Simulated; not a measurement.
# La4Ni4O12, PBE +U: a self-consistent calculation at fixed positions

Program: an electronic-structure code (development build), plane waves with its own PAW datasets. The cell matches entry 1000308 of the Crystallography Open Database, at 0.961 times its volume per atom.

## Input

Lengths are in Å, energies in eV and positions fractional. Keys for the starting density, mixing and convergence are left out.

```yaml
crystal:
  lattice:
    - [2.69036032, 1.55328041, 4.30884873]
    - [-5.38072065, 3.10656082, 8.61769747]
    - [0.0, -3.10656082, 4.30884873]
  atoms:
    - { symbol: La, position: [0.25, 0.125, 0.25] }
    - { symbol: La, position: [0.25, 0.625, 0.25] }
    - { symbol: La, position: [0.75, 0.375, 0.75] }
    - { symbol: La, position: [0.75, 0.875, 0.75] }
    - { symbol: Ni, position: [0.0, 0.0, 0.0], spin: 2.0 }
    - { symbol: Ni, position: [0.0, 0.5, 0.0], spin: 2.0 }
    - { symbol: Ni, position: [0.5, 0.25, 0.5], spin: 2.0 }
    - { symbol: Ni, position: [0.5, 0.75, 0.5], spin: -2.0 }
    - { symbol: O, position: [0.7968, 0.3516, 0.25] }
    - { symbol: O, position: [0.7968, 0.8516, 0.25] }
    - { symbol: O, position: [0.25, 0.3984, 0.7032] }
    - { symbol: O, position: [0.25, 0.8984, 0.7032] }
    - { symbol: O, position: [0.7032, 0.125, 0.7968] }
    - { symbol: O, position: [0.7032, 0.625, 0.7968] }
    - { symbol: O, position: [0.2032, 0.1484, 0.75] }
    - { symbol: O, position: [0.2032, 0.6484, 0.75] }
    - { symbol: O, position: [0.75, 0.1016, 0.2968] }
    - { symbol: O, position: [0.75, 0.6016, 0.2968] }
    - { symbol: O, position: [0.2968, 0.375, 0.2032] }
    - { symbol: O, position: [0.2968, 0.875, 0.2032] }
kpoints:
  mp_grid: { grid: [4, 2, 4], shift: [0.0, 0.5, 0.0] }
magnetization:
  spin_polarized: true
scf:
  occupations: { method: fermi_dirac }
hamiltonian:
  pseudopotentials: { kind: paw }
  xc: pbe
  hubbard:
    projectors: all-electron-ortho-atomic
    sites: [{ species: Ni, l: d, u_eff: 1.13 }]
basis:
  ecutwfc: 420
```

## Result

- Free energy: -55179.1836 eV per cell, -2758.9592 eV per atom (its zero depends on the PAW datasets)
- Energy extrapolated to zero smearing: -55179.1279 eV per cell
- Valence electrons: 188
- k-points at the start of the run: 16
- Spin: collinear
- Total spin moment of the cell: about 0.0 μB

Electrons near each atom are the smooth valence density's integral over a sphere (radii in Å: La 1.40, Ni 1.38, O 0.95). The spheres may overlap, only waves up to 11 Å⁻¹ are summed, and the values aren't ionic charges. The spin moments are the program's own, from other spheres that don't overlap.

| Atom | Electrons | Spin moment, μB |
|---|---|---|
| La 1 | 8.27 | 0.00 |
| La 2 | 8.27 | 0.00 |
| La 3 | 8.27 | 0.00 |
| La 4 | 8.27 | 0.00 |
| Ni 5 | 18.84 | 0.00 |
| Ni 6 | 18.84 | 0.00 |
| Ni 7 | 18.84 | 0.76 |
| Ni 8 | 18.84 | -0.76 |
| O 9 | 5.71 | -0.01 |
| O 10 | 5.71 | 0.01 |
| O 11 | 5.71 | -0.02 |
| O 12 | 5.71 | 0.02 |
| O 13 | 5.71 | -0.02 |
| O 14 | 5.71 | 0.02 |
| O 15 | 5.71 | -0.01 |
| O 16 | 5.71 | 0.01 |
| O 17 | 5.71 | -0.02 |
| O 18 | 5.71 | 0.02 |
| O 19 | 5.71 | -0.02 |
| O 20 | 5.71 | 0.02 |

Long-wave Fourier components of the smooth valence density, as its integral over the cell times exp(-iG·r), in electrons:

| h k l | d, Å | Re | Im |
|---|---|---|---|
| 1 2 0 | 3.780 | 54.9 | 0.00 |
| 0 2 1 | 3.780 | 54.9 | 0.00 |
| 1 0 1 | 3.780 | 54.9 | 0.00 |
| 0 2 -1 | 2.690 | 46.0 | 0.00 |
| 1 0 -1 | 2.690 | 46.0 | 0.00 |
| 1 -2 0 | 2.690 | 46.0 | 0.00 |
| 1 2 2 | 2.655 | 48.2 | 0.00 |
| 1 4 1 | 2.655 | 48.2 | 0.00 |
| 2 2 1 | 2.655 | 48.2 | 0.00 |
| 1 4 0 | 2.282 | 16.3 | 0.00 |
| 0 2 2 | 2.282 | 16.3 | 0.00 |
| 2 2 0 | 2.282 | -16.3 | 0.00 |
| 1 0 2 | 2.282 | -16.3 | 0.00 |
| 0 4 1 | 2.282 | -16.3 | 0.00 |

This state isn't known to be the ground state.
